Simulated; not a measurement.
# Co2Ge2Ce2, PBE: a self-consistent calculation at fixed positions

Program: an electronic-structure code (development build), plane waves with its own PAW datasets. The cell is strained, with displaced atoms. It was generated, and needn't be a real material.

## Input

Lengths are in Å, energies in eV and positions fractional. Keys for the starting density, mixing and convergence are left out.

```yaml
crystal:
  lattice:
    - [4.189207, 0.034029, -0.039857]
    - [0.034029, 4.239612, 0.043775]
    - [-0.065616, 0.072066, 6.952089]
  atoms:
    - { symbol: Co, position: [0.999156, 0.004853, 0.998839] }
    - { symbol: Co, position: [0.502659, 0.493902, 0.008135] }
    - { symbol: Ge, position: [0.016213, 0.500692, 0.825223] }
    - { symbol: Ge, position: [0.498348, 0.00945, 0.171359] }
    - { symbol: Ce, position: [0.006872, 0.484759, 0.338485] }
    - { symbol: Ce, position: [0.497004, 0.004687, 0.667384] }
kpoints:
  mp_grid: { grid: [4, 4, 3], shift: [0.5, 0.0, 0.5] }
magnetization:
  spin_polarized: true
scf:
  occupations: { method: fermi_dirac }
hamiltonian:
  pseudopotentials: { kind: paw }
  xc: pbe
basis:
  ecutwfc: 420
```

## Result

- Free energy: -31996.6184 eV per cell, -5332.7697 eV per atom (its zero depends on the PAW datasets)
- Energy extrapolated to zero smearing: -31996.4199 eV per cell
- Valence electrons: 86
- k-points at the start of the run: 24
- Spin: collinear
- Total spin moment of the cell: about 0.9 μB

Electrons near each atom are the smooth valence density's integral over a sphere (radii in Å: Co 1.39, Ge 1.40, Ce 1.40). The spheres may overlap, only waves up to 11 Å⁻¹ are summed, and the values aren't ionic charges. The spin moments are the program's own, from other spheres that don't overlap.

| Atom | Electrons | Spin moment, μB |
|---|---|---|
| Co 1 | 16.77 | -0.74 |
| Co 2 | 16.79 | -0.74 |
| Ge 3 | 13.21 | 0.00 |
| Ge 4 | 13.25 | 0.00 |
| Ce 5 | 9.33 | 0.89 |
| Ce 6 | 9.34 | 0.89 |

Long-wave Fourier components of the smooth valence density, as its integral over the cell times exp(-iG·r), in electrons:

| h k l | d, Å | Re | Im |
|---|---|---|---|
| 0 0 1 | 6.950 | 34.0 | -0.39 |
| 0 1 0 | 4.239 | 0.01 | -2.53 |
| 1 0 0 | 4.188 | -0.06 | -1.40 |
| 0 1 1 | 3.653 | -0.58 | -8.61 |
| 1 0 -1 | 3.618 | -1.16 | -9.42 |
| 0 1 -1 | 3.586 | 1.35 | 7.00 |
| 1 0 1 | 3.557 | 0.36 | 9.38 |
| 0 0 2 | 3.475 | 9.35 | -1.24 |
| 1 1 0 | 3.004 | -3.13 | 1.28 |
| 1 -1 0 | 2.955 | -2.88 | 0.42 |
| 1 1 1 | 2.759 | 18.9 | 0.05 |
| 1 1 -1 | 2.756 | 20.2 | 1.36 |
| 1 -1 -1 | 2.747 | 20.2 | 0.38 |
| 0 1 2 | 2.715 | -0.15 | -20.4 |

This state isn't known to be the ground state. An open f shell has many self-consistent states, and a run often ends in a higher one.
